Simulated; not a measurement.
# InKRb2F6, r2SCANh: a self-consistent calculation at fixed positions

Program: an electronic-structure code (development build), plane waves with its own PAW datasets. The cell is strained, with displaced atoms. It was generated, and needn't be a real material.

## Input

Lengths are in Å, energies in eV and positions fractional. Keys for the starting density, mixing and convergence are left out.

```yaml
crystal:
  lattice:
    - [-0.000487, 6.297714, -0.00185]
    - [6.291633, -0.000487, 0.000917]
    - [3.144923, 3.149924, -4.461395]
  atoms:
    - { symbol: In, position: [0.991398, 0.000303, 0.011117] }
    - { symbol: K, position: [0.50752, 0.507533, 0.987037] }
    - { symbol: Rb, position: [0.752079, 0.271345, 0.495115] }
    - { symbol: Rb, position: [0.217221, 0.739381, 0.528951] }
    - { symbol: F, position: [0.270888, 0.812829, 0.991682] }
    - { symbol: F, position: [0.758191, 0.752241, 0.013165] }
    - { symbol: F, position: [0.727098, 0.184098, 0.012676] }
    - { symbol: F, position: [0.189081, 0.276428, 0.982053] }
    - { symbol: F, position: [0.248684, 0.211493, 0.54818] }
    - { symbol: F, position: [0.812665, 0.787143, 0.419321] }
kpoints:
  mp_grid: { grid: [2, 2, 3], shift: [0, 0, 0] }
magnetization:
  spin_polarized: false
scf:
  occupations: { method: fermi_dirac }
hamiltonian:
  pseudopotentials: { kind: paw }
  xc: r2scanh
basis:
  ecutwfc: 500
```

## Result

The hybrid ran on the mesh above. Its free energy and density were then corrected to a 4×4×4 mesh, by adding the change that an r2SCAN run showed between the two meshes.

- Free energy: -18579.1168 eV per cell, -1857.9117 eV per atom (its zero depends on the PAW datasets)
- Valence electrons: 82
- k-points at the start of the run: 8
- Spin: not polarised

Electrons near each atom are the smooth valence density's integral over a sphere (radii in Å: In 1.40, K 1.40, Rb 1.40, F 0.96). The spheres may overlap, only waves up to 11 Å⁻¹ are summed, and the values aren't ionic charges.

| Atom | Electrons |
|---|---|
| In 1 | 12.11 |
| K 2 | 7.97 |
| Rb 3 | 7.45 |
| Rb 4 | 7.45 |
| F 5 | 6.75 |
| F 6 | 6.75 |
| F 7 | 6.77 |
| F 8 | 6.78 |
| F 9 | 6.75 |
| F 10 | 6.85 |

Long-wave Fourier components of the smooth valence density, as the integral over the cell of the density times exp(-iG·r), in electrons:

| h k l | d, Å | Re | Im |
|---|---|---|---|
| 1 0 1 | 5.146 | 8.80 | 0.14 |
| 1 0 0 | 5.144 | 8.08 | 0.92 |
| 0 1 0 | 5.142 | 9.12 | 0.50 |
| 0 1 1 | 5.141 | 9.87 | -0.70 |
| 0 0 1 | 4.461 | 18.2 | -0.39 |
| 1 -1 0 | 4.451 | 16.3 | -0.40 |
| 1 1 1 | 4.451 | 16.0 | -2.32 |
| 1 -1 1 | 3.152 | 11.0 | 4.83 |
| 1 1 2 | 3.151 | 11.0 | -2.51 |
| 1 1 0 | 3.150 | 10.1 | 1.68 |
| 1 -1 -1 | 3.150 | 11.1 | 8.05 |
| 2 0 1 | 3.149 | 12.4 | -5.28 |
| 0 2 1 | 3.146 | 13.4 | 1.22 |
| 1 0 2 | 2.690 | -0.38 | -0.33 |

This state isn't known to be the ground state.
